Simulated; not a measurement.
# SmRe2, BLYP: a self-consistent calculation at fixed positions

Program: an electronic-structure code (development build), plane waves with its own PAW datasets. The cell is a known structure type with other elements put in, at an estimated volume. It was generated, and needn't be a real material.

## Input

Lengths are in Å, energies in eV and positions fractional. Keys for the starting density, mixing and convergence are left out.

```yaml
crystal:
  lattice:
    - [0.0, 4.14388, 0.0]
    - [4.14388, 0.0, 0.0]
    - [2.07194, 2.07194, -4.985795]
  atoms:
    - { symbol: Sm, position: [0.0, 0.0, 0.0] }
    - { symbol: Re, position: [0.75, 0.25, 0.5] }
    - { symbol: Re, position: [0.25, 0.75, 0.5] }
kpoints:
  mp_grid: { grid: [5, 5, 4], shift: [0.5, 0.5, 0.5] }
magnetization:
  spin_polarized: false
scf:
  occupations: { method: gaussian, width: 0.0404 }
  lower_state_search: "off"
hamiltonian:
  pseudopotentials: { kind: paw }
  xc: blyp
basis:
  ecutwfc: 420
```

## Result

- Free energy: -30043.1299 eV per cell, -10014.3766 eV per atom (its zero depends on the PAW datasets)
- Energy extrapolated to zero smearing: -30043.1252 eV per cell
- Valence electrons: 46
- k-points at the start of the run: 30
- Spin: not polarised

Electrons near each atom are the smooth valence density's integral over a sphere (radii in Å: Sm 1.40, Re 1.40). The spheres may overlap, only waves up to 11 Å⁻¹ are summed, and the values aren't ionic charges.

| Atom | Electrons |
|---|---|
| Sm 1 | 13.65 |
| Re 2 | 13.28 |
| Re 3 | 13.28 |

Long-wave Fourier components of the smooth valence density, as its integral over the cell times exp(-iG·r), in electrons:

| h k l | d, Å | Re | Im |
|---|---|---|---|
| 0 0 1 | 4.986 | -11.5 | 0.00 |
| 0 1 0 | 3.827 | 10.6 | 0.00 |
| 0 1 1 | 3.827 | 10.6 | 0.00 |
| 1 0 0 | 3.827 | 10.6 | 0.00 |
| 1 0 1 | 3.827 | 10.6 | 0.00 |
| 1 1 1 | 2.930 | -7.42 | 0.00 |
| 1 -1 0 | 2.930 | -7.43 | 0.00 |
| 0 1 2 | 2.593 | 7.35 | 0.00 |
| 0 1 -1 | 2.593 | 7.35 | 0.00 |
| 1 0 2 | 2.593 | 7.35 | 0.00 |
| 1 0 -1 | 2.593 | 7.35 | 0.00 |
| 1 1 0 | 2.526 | 20.5 | 0.00 |
| 1 1 2 | 2.526 | 20.5 | 0.00 |
| 1 -1 1 | 2.526 | 20.5 | 0.00 |

A later search on this cell and these settings reached a state 11 meV per atom lower, so the state above isn't the ground state.
